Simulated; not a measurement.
# Pt3Y, HSE06: a self-consistent calculation at fixed positions

Program: an electronic-structure code (development build), plane waves with its own PAW datasets. The cell matches entry 1537937 of the Crystallography Open Database, at 1.026 times its volume per atom.

## Input

Lengths are in Å, energies in eV and positions fractional. Keys for the starting density, mixing and convergence are left out.

```yaml
crystal:
  lattice:
    - [4.103935, 0.0, 0.0]
    - [0.0, 4.103935, 0.0]
    - [0.0, 0.0, 4.103935]
  atoms:
    - { symbol: Pt, position: [0.0, 0.5, 0.5] }
    - { symbol: Pt, position: [0.5, 0.0, 0.5] }
    - { symbol: Pt, position: [0.5, 0.5, 0.0] }
    - { symbol: "Y", position: [0.0, 0.0, 0.0] }
kpoints:
  mp_grid: { grid: [3, 3, 3], shift: [0, 0, 0] }
magnetization:
  spin_polarized: false
scf:
  occupations: { method: fermi_dirac }
hamiltonian:
  pseudopotentials: { kind: paw }
  xc: hse06
basis:
  ecutwfc: 420
```

## Result

The hybrid ran on the mesh above. Its free energy and density were then corrected to a 5×5×5 mesh, by adding the change that a PBE run showed between the two meshes.

- Free energy: -41431.1157 eV per cell, -10357.7789 eV per atom (its zero depends on the PAW datasets)
- Valence electrons: 65
- k-points at the start of the run: 4
- Spin: not polarised

Electrons near each atom are the smooth valence density's integral over a sphere (radii in Å: Pt 1.40, Y 1.40). The spheres may overlap, only waves up to 11 Å⁻¹ are summed, and the values aren't ionic charges.

| Atom | Electrons |
|---|---|
| Pt 1 | 17.04 |
| Pt 2 | 17.04 |
| Pt 3 | 17.04 |
| Y 4 | 9.07 |

Long-wave Fourier components of the smooth valence density, as its integral over the cell times exp(-iG·r), in electrons:

| h k l | d, Å | Re | Im |
|---|---|---|---|
| 0 0 1 | 4.104 | -6.55 | 0.00 |
| 0 1 0 | 4.104 | -6.55 | 0.00 |
| 1 0 0 | 4.104 | -6.55 | 0.00 |
| 0 1 1 | 2.902 | -5.52 | 0.00 |
| 0 1 -1 | 2.902 | -5.52 | 0.00 |
| 1 0 1 | 2.902 | -5.52 | 0.00 |
| 1 0 -1 | 2.902 | -5.52 | 0.00 |
| 1 1 0 | 2.902 | -5.52 | 0.00 |
| 1 -1 0 | 2.902 | -5.52 | 0.00 |
| 1 1 1 | 2.369 | 28.6 | 0.00 |
| 1 1 -1 | 2.369 | 28.6 | 0.00 |
| 1 -1 1 | 2.369 | 28.6 | 0.00 |
| 1 -1 -1 | 2.369 | 28.6 | 0.00 |
| 0 0 2 | 2.052 | 22.9 | 0.00 |

This state isn't known to be the ground state.
